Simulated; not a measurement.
# O4Na2Ti2, BLYP +U: a self-consistent calculation at fixed positions

Program: an electronic-structure code (development build), plane waves with its own PAW datasets. The cell is a known structure type with other elements put in, at an estimated volume. It was generated, and needn't be a real material.

## Input

Lengths are in Å, energies in eV and positions fractional. Keys for the starting density, mixing and convergence are left out.

```yaml
crystal:
  lattice:
    - [4.81724302, 0.0, 0.0]
    - [0.0, 2.88024697, 0.0]
    - [0.0, 0.0, 6.37249449]
  atoms:
    - { symbol: O, position: [0.25, 0.75, 0.875] }
    - { symbol: O, position: [0.75, 0.25, 0.125] }
    - { symbol: Na, position: [0.25, 0.25, 0.125] }
    - { symbol: Na, position: [0.75, 0.75, 0.875] }
    - { symbol: Ti, position: [0.25, 0.25, 0.625] }
    - { symbol: Ti, position: [0.75, 0.75, 0.375] }
    - { symbol: O, position: [0.25, 0.75, 0.375] }
    - { symbol: O, position: [0.75, 0.25, 0.625] }
kpoints:
  mp_grid: { grid: [4, 6, 3], shift: [0.5, 0.0, 0.5] }
magnetization:
  spin_polarized: false
scf:
  occupations: { method: fermi_dirac }
  lower_state_search: "off"
hamiltonian:
  pseudopotentials: { kind: paw }
  xc: blyp
  hubbard:
    projectors: all-electron-ortho-atomic
    sites: [{ species: Ti, l: d, u: 2.09, j: 0.5 }]
basis:
  ecutwfc: 420
```

## Result

- Free energy: -10273.0576 eV per cell, -1284.1322 eV per atom (its zero depends on the PAW datasets)
- Energy extrapolated to zero smearing: -10272.9838 eV per cell
- Valence electrons: 66
- k-points at the start of the run: 16
- Spin: not polarised

Electrons near each atom are the smooth valence density's integral over a sphere (radii in Å: O 0.95, Na 1.40, Ti 1.40). The spheres may overlap, only waves up to 11 Å⁻¹ are summed, and the values aren't ionic charges.

| Atom | Electrons |
|---|---|
| O 1 | 5.65 |
| O 2 | 5.65 |
| Na 3 | 8.87 |
| Na 4 | 8.87 |
| Ti 5 | 10.92 |
| Ti 6 | 10.92 |
| O 7 | 5.68 |
| O 8 | 5.68 |

Eigenvalues of the Hubbard occupation matrices (for one spin):

- Ti 5 3d: 0.18 0.24 0.26 0.27 0.29
- Ti 6 3d: 0.18 0.24 0.26 0.27 0.29

Long-wave Fourier components of the smooth valence density, as its integral over the cell times exp(-iG·r), in electrons:

| h k l | d, Å | Re | Im |
|---|---|---|---|
| 0 0 1 | 6.372 | -2.88 | 0.00 |
| 1 0 1 | 3.843 | 1.70 | 0.00 |
| 1 0 -1 | 3.843 | -1.70 | 0.00 |
| 1 0 2 | 2.658 | -9.13 | 0.00 |
| 1 0 -2 | 2.658 | 9.13 | 0.00 |
| 0 1 1 | 2.625 | 0.08 | 0.00 |
| 0 1 -1 | 2.625 | -0.08 | 0.00 |
| 1 1 0 | 2.472 | -8.90 | 0.00 |
| 1 -1 0 | 2.472 | 8.90 | 0.00 |
| 2 0 0 | 2.409 | -39.4 | 0.00 |
| 1 1 1 | 2.305 | -0.26 | 0.00 |
| 1 1 -1 | 2.305 | -0.26 | 0.00 |
| 1 -1 1 | 2.305 | 0.26 | 0.00 |
| 1 -1 -1 | 2.305 | 0.26 | 0.00 |

This state isn't known to be the ground state.
